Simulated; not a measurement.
# Pb4Re4, a composed functional: a self-consistent calculation at fixed positions

Program: an electronic-structure code (development build), plane waves with its own PAW datasets. The cell is a known structure type with other elements put in, at an estimated volume. It was generated, and needn't be a real material.

## Input

Lengths are in Å, energies in eV and positions fractional. Keys for the starting density, mixing and convergence are left out.

```yaml
crystal:
  lattice:
    - [6.16024007, 0.0, 0.0]
    - [0.0, 5.73928597, 0.0]
    - [0.0, 0.0, 4.96824966]
  atoms:
    - { symbol: Pb, position: [0.2297, 0.9884, 0.25] }
    - { symbol: Pb, position: [0.7703, 0.0116, 0.75] }
    - { symbol: Pb, position: [0.2297, 0.5116, 0.75] }
    - { symbol: Pb, position: [0.7703, 0.4884, 0.25] }
    - { symbol: Re, position: [0.8653, 0.0917, 0.25] }
    - { symbol: Re, position: [0.1347, 0.9083, 0.75] }
    - { symbol: Re, position: [0.8653, 0.4083, 0.75] }
    - { symbol: Re, position: [0.1347, 0.5917, 0.25] }
kpoints:
  mp_grid: { grid: [3, 3, 4], shift: [0.0, 0.5, 0.5] }
magnetization:
  spin_polarized: false
scf:
  occupations: { method: fermi_dirac }
  lower_state_search: "off"
hamiltonian:
  pseudopotentials: { kind: paw }
  xc: { exchange: { rpw86: 0.73, slater: 0.27 }, correlation: pbe }
basis:
  ecutwfc: 420
```

## Result

- Free energy: -90728.0584 eV per cell, -11341.0073 eV per atom (its zero depends on the PAW datasets)
- Energy extrapolated to zero smearing: -90727.9076 eV per cell
- Valence electrons: 116
- k-points at the start of the run: 8
- Spin: not polarised

Electrons near each atom are the smooth valence density's integral over a sphere (radii in Å: Pb 1.40, Re 1.40). The spheres may overlap, only waves up to 11 Å⁻¹ are summed, and the values aren't ionic charges.

| Atom | Electrons |
|---|---|
| Pb 1 | 12.82 |
| Pb 2 | 12.82 |
| Pb 3 | 12.82 |
| Pb 4 | 12.82 |
| Re 5 | 14.11 |
| Re 6 | 14.11 |
| Re 7 | 14.11 |
| Re 8 | 14.11 |

Long-wave Fourier components of the smooth valence density, as its integral over the cell times exp(-iG·r), in electrons:

| h k l | d, Å | Re | Im |
|---|---|---|---|
| 1 0 0 | 6.160 | 40.1 | 0.00 |
| 1 1 0 | 4.199 | 20.6 | 0.00 |
| 1 -1 0 | 4.199 | -20.6 | 0.00 |
| 1 1 1 | 3.207 | -9.48 | 0.00 |
| 1 1 -1 | 3.207 | 9.48 | 0.00 |
| 1 -1 1 | 3.207 | -9.48 | 0.00 |
| 1 -1 -1 | 3.207 | 9.48 | 0.00 |
| 2 0 0 | 3.080 | -33.6 | 0.00 |
| 0 2 0 | 2.870 | 40.7 | 0.00 |
| 2 1 0 | 2.714 | 16.4 | 0.00 |
| 2 -1 0 | 2.714 | -16.4 | 0.00 |
| 1 2 0 | 2.601 | 10.7 | 0.00 |
| 1 -2 0 | 2.601 | 10.7 | 0.00 |
| 0 2 1 | 2.485 | -20.5 | 0.00 |

This state isn't known to be the ground state.
